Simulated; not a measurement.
# Na4Cd8, a composed functional: a self-consistent calculation at fixed positions

Program: an electronic-structure code (development build), plane waves with its own PAW datasets. The cell is a known structure type with other elements put in, at an estimated volume, with no exact symmetry. It was generated, and needn't be a real material.

## Input

Lengths are in Å, energies in eV and positions fractional. Keys for the starting density, mixing and convergence are left out.

```yaml
crystal:
  lattice:
    - [5.49803707, -0.03432849, 0.01395723]
    - [-2.77874784, 4.72901917, 0.13835413]
    - [0.02319415, 0.27888648, 9.40313985]
  atoms:
    - { symbol: Na, position: [0.320492, 0.6668, 0.568602] }
    - { symbol: Na, position: [0.692725, 0.330764, 0.064024] }
    - { symbol: Na, position: [0.32149, 0.669777, 0.922583] }
    - { symbol: Na, position: [0.673283, 0.353741, 0.427213] }
    - { symbol: Cd, position: [0.012177, 0.005364, 0.49798] }
    - { symbol: Cd, position: [0.990097, 0.012084, 0.99372] }
    - { symbol: Cd, position: [0.170304, 0.357868, 0.273353] }
    - { symbol: Cd, position: [0.809099, 0.15042, 0.740703] }
    - { symbol: Cd, position: [0.663251, 0.826448, 0.248081] }
    - { symbol: Cd, position: [0.83072, 0.661042, 0.749028] }
    - { symbol: Cd, position: [0.179865, 0.825916, 0.239867] }
    - { symbol: Cd, position: [0.354561, 0.190335, 0.763275] }
kpoints:
  mp_grid: { grid: [4, 4, 2], shift: [0.0, 0.5, 0.5] }
magnetization:
  spin_polarized: false
scf:
  occupations: { method: fermi_dirac, width: 0.0623 }
  lower_state_search: "off"
hamiltonian:
  pseudopotentials: { kind: paw }
  xc: { exchange: r2scan, correlation: pbesol }
basis:
  ecutwfc: 500
```

## Result

- Free energy: -72176.9142 eV per cell, -6014.7428 eV per atom (its zero depends on the PAW datasets)
- Energy extrapolated to zero smearing: -72176.8868 eV per cell
- Valence electrons: 196
- k-points at the start of the run: 16
- Spin: not polarised

Electrons near each atom are the smooth valence density's integral over a sphere (radii in Å: Na 1.40, Cd 1.40). The spheres may overlap, only waves up to 11 Å⁻¹ are summed, and the values aren't ionic charges.

| Atom | Electrons |
|---|---|
| Na 1 | 8.35 |
| Na 2 | 8.35 |
| Na 3 | 8.36 |
| Na 4 | 8.36 |
| Cd 5 | 18.93 |
| Cd 6 | 18.91 |
| Cd 7 | 19.01 |
| Cd 8 | 18.98 |
| Cd 9 | 18.98 |
| Cd 10 | 18.98 |
| Cd 11 | 18.97 |
| Cd 12 | 18.99 |

Long-wave Fourier components of the smooth valence density, as its integral over the cell times exp(-iG·r), in electrons:

| h k l | d, Å | Re | Im |
|---|---|---|---|
| 0 0 1 | 9.390 | -1.01 | 1.11 |
| 1 -1 0 | 4.774 | 28.9 | 2.89 |
| 1 0 0 | 4.721 | 31.0 | 1.38 |
| 0 1 0 | 4.705 | 29.5 | 0.46 |
| 0 0 2 | 4.695 | -46.5 | 5.76 |
| 0 1 1 | 4.312 | 22.7 | 3.47 |
| 1 -1 -1 | 4.300 | -21.5 | -3.70 |
| 1 0 1 | 4.279 | -20.9 | 0.02 |
| 1 -1 1 | 4.212 | 17.3 | 1.39 |
| 1 0 -1 | 4.160 | 18.1 | 4.35 |
| 0 1 -1 | 4.108 | -16.4 | -1.63 |
| 0 1 2 | 3.429 | 15.4 | -7.24 |
| 1 -1 -2 | 3.391 | 9.53 | -6.89 |
| 1 0 2 | 3.389 | 19.0 | -1.84 |

This state isn't known to be the ground state.
